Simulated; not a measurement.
# F6PtBiCs2, a composed functional: a self-consistent calculation at fixed positions

Program: an electronic-structure code (development build), plane waves with its own PAW datasets. The cell is a known structure type with other elements put in, then strained and with its atoms displaced. It was generated, and needn't be a real material.

## Input

Lengths are in Å, energies in eV and positions fractional. Keys for the starting density, mixing and convergence are left out.

```yaml
crystal:
  lattice:
    - [-0.029008, 4.541189, 4.564982]
    - [4.501243, 0.012949, 4.523026]
    - [4.546887, 4.544877, -0.032695]
  atoms:
    - { symbol: F, position: [0.779975, 0.25003, 0.253196] }
    - { symbol: F, position: [0.261103, 0.712649, 0.235822] }
    - { symbol: F, position: [0.230199, 0.750066, 0.727813] }
    - { symbol: F, position: [0.795465, 0.215018, 0.765199] }
    - { symbol: F, position: [0.28089, 0.209078, 0.793865] }
    - { symbol: F, position: [0.751073, 0.756282, 0.242445] }
    - { symbol: Pt, position: [0.568847, 0.517516, 0.466584] }
    - { symbol: Bi, position: [0.938623, 0.006099, 0.041843] }
    - { symbol: Cs, position: [0.227145, 0.274904, 0.269231] }
    - { symbol: Cs, position: [0.7629, 0.733853, 0.736379] }
kpoints:
  mp_grid: { grid: [4, 4, 4], shift: [0.0, 0.5, 0.5] }
magnetization:
  spin_polarized: false
scf:
  occupations: { method: fermi_dirac }
  lower_state_search: "off"
hamiltonian:
  pseudopotentials: { kind: paw }
  xc: { exchange: r2scan, correlation: pbe }
basis:
  ecutwfc: 500
```

## Result

- Free energy: -41174.6418 eV per cell, -4117.4642 eV per atom (its zero depends on the PAW datasets)
- Energy extrapolated to zero smearing: -41174.5799 eV per cell
- Valence electrons: 93
- k-points at the start of the run: 32
- Spin: not polarised

Electrons near each atom are the smooth valence density's integral over a sphere (radii in Å: F 0.96, Pt 1.40, Bi 1.40, Cs 1.40). The spheres may overlap, only waves up to 11 Å⁻¹ are summed, and the values aren't ionic charges.

| Atom | Electrons |
|---|---|
| F 1 | 6.77 |
| F 2 | 6.71 |
| F 3 | 6.69 |
| F 4 | 6.82 |
| F 5 | 6.68 |
| F 6 | 6.89 |
| Pt 7 | 16.90 |
| Bi 8 | 12.95 |
| Cs 9 | 6.71 |
| Cs 10 | 6.70 |

Long-wave Fourier components of the smooth valence density, as its integral over the cell times exp(-iG·r), in electrons:

| h k l | d, Å | Re | Im |
|---|---|---|---|
| 0 0 1 | 5.280 | -2.60 | -6.27 |
| 1 0 0 | 5.274 | 0.56 | 10.1 |
| 1 1 1 | 5.229 | -3.11 | 5.87 |
| 0 1 0 | 5.210 | -3.20 | 1.49 |
| 1 1 0 | 4.560 | 24.3 | -3.72 |
| 0 1 1 | 4.538 | 26.6 | 0.75 |
| 1 0 1 | 4.537 | 25.9 | -2.12 |
| 1 0 -1 | 3.243 | 11.3 | -2.77 |
| 2 1 1 | 3.219 | 11.4 | -0.43 |
| 1 1 2 | 3.214 | 15.2 | -7.04 |
| 0 1 -1 | 3.213 | 15.6 | -7.55 |
| 1 -1 0 | 3.203 | 14.2 | 2.61 |
| 1 2 1 | 3.191 | 13.5 | -2.20 |
| 2 1 0 | 2.760 | 5.22 | 12.8 |

This state isn't known to be the ground state.
